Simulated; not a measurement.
# Ru2LiO6Ag3, PBE: a self-consistent calculation at fixed positions

Program: an electronic-structure code (development build), plane waves with its own PAW datasets. The cell is a slab in vacuum. It was generated, and needn't be a real material.

## Input

Lengths are in Å, energies in eV and positions fractional. Keys for the starting density, mixing and convergence are left out.

```yaml
crystal:
  lattice:
    - [6.18331, 0.0, 0.0]
    - [0.877677, -5.013683, 0.0]
    - [0.0, 0.0, 16.786978]
  atoms:
    - { symbol: Ru, position: [0.029713, 0.44597, 0.051013] }
    - { symbol: Ru, position: [0.074649, 0.922282, 0.133582] }
    - { symbol: Li, position: [0.150647, 0.405758, 0.219126] }
    - { symbol: O, position: [0.884815, 0.129742, 0.070735] }
    - { symbol: O, position: [0.237885, 0.226236, 0.123012] }
    - { symbol: O, position: [0.935664, 0.637922, 0.153978] }
    - { symbol: O, position: [0.307397, 0.739297, 0.205158] }
    - { symbol: O, position: [0.190527, 0.719271, 0.038054] }
    - { symbol: O, position: [0.995171, 0.102128, 0.241615] }
    - { symbol: Ag, position: [0.624317, 0.69337, 0.174354] }
    - { symbol: Ag, position: [0.51691, 0.674075, 0.006977] }
    - { symbol: Ag, position: [0.571358, 0.196637, 0.099025] }
kpoints:
  mp_grid: { grid: [3, 4, 1], shift: [0.5, 0.5, 0.0] }
magnetization:
  spin_polarized: false
scf:
  occupations: { method: fermi_dirac, width: 0.0371 }
  lower_state_search: "off"
hamiltonian:
  pseudopotentials: { kind: paw }
  xc: pbe
basis:
  ecutwfc: 420
```

## Result

- Free energy: -38125.8884 eV per cell, -3177.1574 eV per atom (its zero depends on the PAW datasets)
- Energy extrapolated to zero smearing: -38125.8593 eV per cell
- Valence electrons: 128
- k-points at the start of the run: 6
- Spin: not polarised

Electrons near each atom are the smooth valence density's integral over a sphere (radii in Å: Ru 1.40, Li 1.40, O 0.95, Ag 1.40). The spheres may overlap, only waves up to 11 Å⁻¹ are summed, and the values aren't ionic charges.

| Atom | Electrons |
|---|---|
| Ru 1 | 15.57 |
| Ru 2 | 16.30 |
| Li 3 | 3.52 |
| O 4 | 5.83 |
| O 5 | 5.72 |
| O 6 | 5.81 |
| O 7 | 5.60 |
| O 8 | 5.75 |
| O 9 | 5.44 |
| Ag 10 | 18.33 |
| Ag 11 | 18.00 |
| Ag 12 | 18.23 |

Long-wave Fourier components of the smooth valence density, as the integral over the cell of the density times exp(-iG·r), in electrons:

| h k l | d, Å | Re | Im |
|---|---|---|---|
| 0 0 1 | 16.787 | 89.0 | -72.6 |
| 0 0 2 | 8.393 | 17.0 | -79.6 |
| 1 0 0 | 6.091 | -1.32 | 0.27 |
| 1 0 1 | 5.726 | -3.83 | -4.68 |
| 1 0 -1 | 5.726 | -5.53 | 5.37 |
| 0 0 3 | 5.596 | -17.9 | -37.8 |
| 0 1 0 | 5.014 | -6.39 | 17.0 |
| 1 0 2 | 4.930 | -5.30 | -4.66 |
| 1 0 -2 | 4.930 | -9.95 | 2.57 |
| 0 1 1 | 4.804 | -0.81 | 6.34 |
| 0 1 -1 | 4.804 | -17.0 | 13.5 |
| 0 1 2 | 4.304 | -10.0 | -5.60 |
| 0 1 -2 | 4.304 | -14.6 | 0.14 |
| 1 1 0 | 4.247 | 8.32 | -14.9 |

This state isn't known to be the ground state.
